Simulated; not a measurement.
# LiCs2F6In, r2SCAN: a self-consistent calculation at fixed positions

Program: an electronic-structure code (development build), plane waves with its own PAW datasets. The cell is a known structure type with other elements put in, then strained and with its atoms displaced. It was generated, and needn't be a real material.

## Input

Lengths are in Å, energies in eV and positions fractional. Keys for the starting density, mixing and convergence are left out.

```yaml
crystal:
  lattice:
    - [3.320095, 5.461324, 0.035633]
    - [-3.281762, 5.439192, -0.011809]
    - [0.038612, 0.011195, 5.169774]
  atoms:
    - { symbol: Li, position: [0.021035, 0.989486, 0.486396], spin: 1.0 }
    - { symbol: Cs, position: [0.349667, 0.324964, 0.249964] }
    - { symbol: Cs, position: [0.677555, 0.694509, 0.728849] }
    - { symbol: F, position: [0.130683, 0.136592, 0.731127] }
    - { symbol: F, position: [0.724223, 0.14697, 0.771417] }
    - { symbol: F, position: [0.130497, 0.699343, 0.749276] }
    - { symbol: F, position: [0.262318, 0.897425, 0.236152] }
    - { symbol: F, position: [0.84732, 0.849042, 0.222888] }
    - { symbol: F, position: [0.84668, 0.260251, 0.246983] }
    - { symbol: In, position: [0.001223, 0.009002, 0.994583] }
kpoints:
  mp_grid: { grid: [3, 3, 4], shift: [0.5, 0.5, 0.5] }
magnetization:
  spin_polarized: true
scf:
  occupations: { method: fermi_dirac, width: 0.0261 }
hamiltonian:
  pseudopotentials: { kind: paw }
  xc: r2scan
basis:
  ecutwfc: 500
total_charge: -1.0
```

## Result

- Free energy: -22049.9121 eV per cell, -2204.9912 eV per atom (its zero depends on the PAW datasets)
- Energy extrapolated to zero smearing: -22049.9076 eV per cell
- Valence electrons: 77
- k-points at the start of the run: 18
- Spin: collinear, with every site's spin moment under 0.01 μB

Electrons near each atom are the smooth valence density's integral over a sphere (radii in Å: Li 1.40, Cs 1.40, F 0.96, In 1.40). The spheres may overlap, only waves up to 11 Å⁻¹ are summed, and the values aren't ionic charges.

| Atom | Electrons |
|---|---|
| Li 1 | 3.76 |
| Cs 2 | 6.71 |
| Cs 3 | 6.72 |
| F 4 | 6.80 |
| F 5 | 6.79 |
| F 6 | 6.74 |
| F 7 | 6.81 |
| F 8 | 6.76 |
| F 9 | 6.81 |
| In 10 | 12.41 |

Long-wave Fourier components of the smooth valence density, as its integral over the cell times exp(-iG·r), in electrons:

| h k l | d, Å | Re | Im |
|---|---|---|---|
| 1 0 0 | 5.664 | 21.7 | 1.25 |
| 0 1 0 | 5.630 | 23.1 | -1.36 |
| 1 1 0 | 5.450 | 19.4 | 0.79 |
| 0 0 1 | 5.169 | 9.08 | 0.14 |
| 1 0 1 | 3.846 | 6.45 | 3.10 |
| 0 1 -1 | 3.827 | 9.98 | 1.42 |
| 1 0 -1 | 3.790 | 7.60 | -0.19 |
| 0 1 1 | 3.788 | 6.22 | -1.90 |
| 1 1 1 | 3.759 | 7.75 | 1.28 |
| 1 1 -1 | 3.743 | 7.87 | 2.19 |
| 1 -1 0 | 3.301 | 9.41 | -0.97 |
| 2 1 0 | 3.192 | 7.42 | -0.77 |
| 1 2 0 | 3.174 | 7.46 | -9.77 |
| 2 0 0 | 2.832 | -8.39 | -1.70 |

This state isn't known to be the ground state.
